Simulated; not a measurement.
# LuAl8Fe4, r2SCAN: a self-consistent calculation at fixed positions

Program: an electronic-structure code (development build), plane waves with its own PAW datasets. The cell is strained, with displaced atoms. It was generated, and needn't be a real material.

## Input

Lengths are in Å, energies in eV and positions fractional. Keys for the starting density, mixing and convergence are left out.

```yaml
crystal:
  lattice:
    - [0.029694, -0.041064, 5.159294]
    - [4.45308, -4.47734, 2.640848]
    - [4.419542, 4.473496, -2.589481]
  atoms:
    - { symbol: Lu, position: [0.002932, 0.974396, 0.995969] }
    - { symbol: Al, position: [0.480632, 0.81687, 0.795926] }
    - { symbol: Al, position: [0.2172, 0.220451, 0.761215] }
    - { symbol: Al, position: [0.457877, 0.269089, 0.25287] }
    - { symbol: Al, position: [0.777565, 0.770507, 0.254685] }
    - { symbol: Al, position: [0.095622, 0.329968, 0.352839] }
    - { symbol: Al, position: [0.360599, 0.639103, 0.317361] }
    - { symbol: Al, position: [0.042355, 0.645343, 0.714108] }
    - { symbol: Al, position: [0.713359, 0.323316, 0.678304] }
    - { symbol: Fe, position: [0.513811, 0.003934, 0.488508] }
    - { symbol: Fe, position: [0.503161, 0.520412, 0.027606] }
    - { symbol: Fe, position: [0.015718, 0.96889, 0.542784] }
    - { symbol: Fe, position: [0.02124, 0.450964, 0.981968] }
kpoints:
  mp_grid: { grid: [4, 3, 3], shift: [0.5, 0.5, 0.0] }
magnetization:
  spin_polarized: false
scf:
  occupations: { method: fermi_dirac }
  lower_state_search: "off"
hamiltonian:
  pseudopotentials: { kind: paw }
  xc: r2scan
basis:
  ecutwfc: 500
```

## Result

- Free energy: -37007.7715 eV per cell, -2846.7517 eV per atom (its zero depends on the PAW datasets)
- Energy extrapolated to zero smearing: -37007.5537 eV per cell
- Valence electrons: 113
- k-points at the start of the run: 18
- Spin: not polarised

Electrons near each atom are the smooth valence density's integral over a sphere (radii in Å: Lu 1.40, Al 1.40, Fe 1.40). The spheres may overlap, only waves up to 11 Å⁻¹ are summed, and the values aren't ionic charges.

| Atom | Electrons |
|---|---|
| Lu 1 | 22.86 |
| Al 2 | 2.31 |
| Al 3 | 2.62 |
| Al 4 | 2.64 |
| Al 5 | 2.26 |
| Al 6 | 2.38 |
| Al 7 | 2.33 |
| Al 8 | 2.27 |
| Al 9 | 2.34 |
| Fe 10 | 15.86 |
| Fe 11 | 15.85 |
| Fe 12 | 16.00 |
| Fe 13 | 16.12 |

Long-wave Fourier components of the smooth valence density, as its integral over the cell times exp(-iG·r), in electrons:

| h k l | d, Å | Re | Im |
|---|---|---|---|
| 0 1 0 | 6.289 | 19.4 | 2.90 |
| 0 0 1 | 6.284 | 19.9 | 2.81 |
| 1 1 -1 | 4.495 | 18.4 | -6.08 |
| 1 1 0 | 4.482 | 18.1 | 1.63 |
| 0 1 -1 | 4.455 | -31.3 | -5.23 |
| 1 0 -1 | 4.437 | 19.5 | -11.7 |
| 0 1 1 | 4.436 | -31.0 | 4.38 |
| 1 0 0 | 4.434 | 19.5 | -3.72 |
| 1 2 -1 | 3.182 | 17.1 | 1.94 |
| 1 2 0 | 3.174 | 14.9 | 18.9 |
| 1 1 -2 | 3.165 | 15.8 | 15.1 |
| 1 1 1 | 3.151 | 18.3 | -2.54 |
| 0 2 0 | 3.144 | 57.2 | 13.8 |
| 0 0 2 | 3.142 | 57.9 | -3.92 |

This state isn't known to be the ground state.
